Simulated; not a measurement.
# Ca4Si6Ag2, r2SCAN: a self-consistent calculation at fixed positions

Program: an electronic-structure code (development build), plane waves with its own PAW datasets. The cell is strained, with displaced atoms. It was generated, and needn't be a real material.

## Input

Lengths are in Å, energies in eV and positions fractional. Keys for the starting density, mixing and convergence are left out.

```yaml
crystal:
  lattice:
    - [-4.23909, 7.081519, -0.028237]
    - [4.249069, -0.011199, 4.333263]
    - [4.226867, 7.074457, 0.002712]
  atoms:
    - { symbol: Ca, position: [0.261619, 0.504145, 0.736431] }
    - { symbol: Ca, position: [0.760593, 0.513927, 0.253252] }
    - { symbol: Ca, position: [0.246379, 0.498153, 0.249025] }
    - { symbol: Ca, position: [0.735653, 0.4831, 0.761443] }
    - { symbol: Si, position: [0.828324, 0.986909, 0.323426] }
    - { symbol: Si, position: [0.150347, 0.989962, 0.67923] }
    - { symbol: Si, position: [0.661972, 0.989447, 0.175931] }
    - { symbol: Si, position: [0.320803, 0.000446, 0.83158] }
    - { symbol: Si, position: [0.175321, 0.013289, 0.154928] }
    - { symbol: Si, position: [0.836438, 0.993376, 0.835756] }
    - { symbol: Ag, position: [0.678964, 0.999477, 0.663731] }
    - { symbol: Ag, position: [0.331402, 0.984229, 0.330678] }
kpoints:
  mp_grid: { grid: [3, 4, 3], shift: [0.5, 0.0, 0.5] }
magnetization:
  spin_polarized: false
scf:
  occupations: { method: fermi_dirac, width: 0.0298 }
  lower_state_search: "off"
hamiltonian:
  pseudopotentials: { kind: paw }
  xc: r2scan
basis:
  ecutwfc: 500
```

## Result

- Free energy: -26334.7162 eV per cell, -2194.5597 eV per atom (its zero depends on the PAW datasets)
- Energy extrapolated to zero smearing: -26334.7130 eV per cell
- Valence electrons: 102
- k-points at the start of the run: 19
- Spin: not polarised

Electrons near each atom are the smooth valence density's integral over a sphere (radii in Å: Ca 1.40, Si 1.40, Ag 1.40). The spheres may overlap, only waves up to 11 Å⁻¹ are summed, and the values aren't ionic charges.

| Atom | Electrons |
|---|---|
| Ca 1 | 8.42 |
| Ca 2 | 8.42 |
| Ca 3 | 8.39 |
| Ca 4 | 8.40 |
| Si 5 | 3.52 |
| Si 6 | 3.51 |
| Si 7 | 3.56 |
| Si 8 | 3.46 |
| Si 9 | 3.51 |
| Si 10 | 3.55 |
| Ag 11 | 18.33 |
| Ag 12 | 18.38 |

Long-wave Fourier components of the smooth valence density, as its integral over the cell times exp(-iG·r), in electrons:

| h k l | d, Å | Re | Im |
|---|---|---|---|
| 1 0 1 | 7.078 | -14.9 | -0.46 |
| 1 -1 0 | 5.585 | -12.8 | 1.28 |
| 0 1 1 | 5.569 | -10.7 | -1.19 |
| 0 0 1 | 5.545 | -13.7 | -0.28 |
| 1 0 0 | 5.540 | -12.9 | 0.44 |
| 0 1 0 | 4.318 | 15.3 | 1.93 |
| 1 -1 -1 | 4.233 | 26.0 | -4.61 |
| 2 -1 1 | 3.732 | 25.2 | -2.76 |
| 1 1 2 | 3.718 | 26.8 | 1.13 |
| 1 0 2 | 3.717 | 23.3 | -0.17 |
| 2 0 1 | 3.712 | 26.1 | -1.07 |
| 1 -1 1 | 3.692 | -11.9 | 0.16 |
| 1 1 1 | 3.680 | -14.8 | 2.10 |
| 2 -1 0 | 3.635 | 5.37 | 1.26 |

This state isn't known to be the ground state.
